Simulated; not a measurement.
# BiGe2, PBE: a self-consistent calculation at fixed positions

Program: an electronic-structure code (development build), plane waves with its own PAW datasets. The cell is a known structure type with other elements put in, at an estimated volume. It was generated, and needn't be a real material.

## Input

Lengths are in Å, energies in eV and positions fractional. Keys for the starting density, mixing and convergence are left out.

```yaml
crystal:
  lattice:
    - [0.0, 3.694182, 0.0]
    - [3.694182, 0.0, 0.0]
    - [1.847091, 1.847091, -4.962667]
  atoms:
    - { symbol: Bi, position: [0.0, 0.0, 0.0] }
    - { symbol: Ge, position: [0.333, 0.333, 0.334] }
    - { symbol: Ge, position: [0.667, 0.667, 0.666] }
kpoints:
  mp_grid: { grid: [5, 5, 4], shift: [0.5, 0.5, 0.0] }
magnetization:
  spin_polarized: false
scf:
  occupations: { method: methfessel_paxton, width: 0.1306 }
  lower_state_search: "off"
hamiltonian:
  pseudopotentials: { kind: paw }
  xc: pbe
basis:
  ecutwfc: 420
```

## Result

- Free energy: -20985.5640 eV per cell, -6995.1880 eV per atom (its zero depends on the PAW datasets)
- Energy extrapolated to zero smearing: -20985.5629 eV per cell
- Valence electrons: 43
- k-points at the start of the run: 33
- Spin: not polarised

Electrons near each atom are the smooth valence density's integral over a sphere (radii in Å: Bi 1.40, Ge 1.40). The spheres may overlap, only waves up to 11 Å⁻¹ are summed, and the values aren't ionic charges.

| Atom | Electrons |
|---|---|
| Bi 1 | 12.84 |
| Ge 2 | 12.69 |
| Ge 3 | 12.69 |

Long-wave Fourier components of the smooth valence density, as its integral over the cell times exp(-iG·r), in electrons:

| h k l | d, Å | Re | Im |
|---|---|---|---|
| 0 0 1 | 4.963 | -0.51 | 0.00 |
| 0 1 0 | 3.462 | -1.30 | 0.00 |
| 0 1 1 | 3.462 | -1.30 | 0.00 |
| 1 0 0 | 3.462 | -1.30 | 0.00 |
| 1 0 1 | 3.462 | -1.30 | 0.00 |
| 1 1 1 | 2.612 | 24.3 | 0.00 |
| 1 -1 0 | 2.612 | 24.3 | 0.00 |
| 0 0 2 | 2.481 | -2.19 | 0.00 |
| 0 1 2 | 2.465 | 23.1 | 0.00 |
| 0 1 -1 | 2.465 | 23.2 | 0.00 |
| 1 0 2 | 2.465 | 23.1 | 0.00 |
| 1 0 -1 | 2.465 | 23.2 | 0.00 |
| 1 1 0 | 2.312 | -2.55 | 0.00 |
| 1 1 2 | 2.312 | -2.55 | 0.00 |

This state isn't known to be the ground state.
